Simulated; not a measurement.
# CuO4Pr2, r2SCAN: a self-consistent calculation at fixed positions

Program: an electronic-structure code (development build), plane waves with its own PAW datasets. The cell is strained, with displaced atoms. It was generated, and needn't be a real material.

## Input

Lengths are in Å, energies in eV and positions fractional. Keys for the starting density, mixing and convergence are left out.

```yaml
crystal:
  lattice:
    - [-0.004423, 4.041226, -0.000937]
    - [4.055432, -0.004423, 0.014212]
    - [2.003595, 2.019846, -6.221229]
  atoms:
    - { symbol: Cu, position: [0.014252, 0.033282, 0.954394] }
    - { symbol: O, position: [0.500405, 0.019916, 0.986344] }
    - { symbol: O, position: [0.028685, 0.482615, 0.978633] }
    - { symbol: O, position: [0.732219, 0.24498, 0.482655] }
    - { symbol: O, position: [0.27131, 0.712915, 0.499208] }
    - { symbol: Pr, position: [0.371514, 0.355188, 0.307186] }
    - { symbol: Pr, position: [0.613055, 0.628582, 0.700812] }
kpoints:
  mp_grid: { grid: [5, 5, 3], shift: [0.5, 0.5, 0.5] }
magnetization:
  spin_polarized: false
scf:
  occupations: { method: fermi_dirac }
  lower_state_search: standard
hamiltonian:
  pseudopotentials: { kind: paw }
  xc: r2scan
basis:
  ecutwfc: 500
```

## Result

- Free energy: -22809.4344 eV per cell, -3258.4906 eV per atom (its zero depends on the PAW datasets)
- Energy extrapolated to zero smearing: -22809.1270 eV per cell
- Valence electrons: 69
- k-points at the start of the run: 38
- Spin: not polarised

Electrons near each atom are the smooth valence density's integral over a sphere (radii in Å: Cu 1.40, O 0.95, Pr 1.40). The spheres may overlap, only waves up to 11 Å⁻¹ are summed, and the values aren't ionic charges.

| Atom | Electrons |
|---|---|
| Cu 1 | 18.84 |
| O 2 | 5.62 |
| O 3 | 5.64 |
| O 4 | 5.74 |
| O 5 | 5.75 |
| Pr 6 | 10.47 |
| Pr 7 | 10.39 |

Long-wave Fourier components of the smooth valence density, as the integral over the cell of the density times exp(-iG·r), in electrons:

| h k l | d, Å | Re | Im |
|---|---|---|---|
| 0 0 1 | 6.228 | 10.2 | 5.78 |
| 0 1 0 | 3.864 | 4.74 | -5.17 |
| 0 1 1 | 3.848 | 9.03 | -0.30 |
| 1 0 1 | 3.845 | 11.3 | 2.39 |
| 1 0 0 | 3.843 | 3.66 | -2.86 |
| 0 0 2 | 3.114 | 21.5 | 11.6 |
| 0 1 -1 | 2.911 | 23.8 | -6.77 |
| 1 0 2 | 2.897 | 21.2 | 6.08 |
| 1 0 -1 | 2.895 | 23.1 | -5.60 |
| 0 1 2 | 2.891 | 24.1 | 3.70 |
| 1 -1 0 | 2.866 | 7.38 | 3.64 |
| 1 1 1 | 2.859 | 6.70 | -1.09 |
| 1 -1 1 | 2.608 | 8.58 | 4.58 |
| 1 1 0 | 2.603 | 12.6 | -2.22 |

This state isn't known to be the ground state. Spin polarisation was switched off, and a magnetic state may lie much lower.
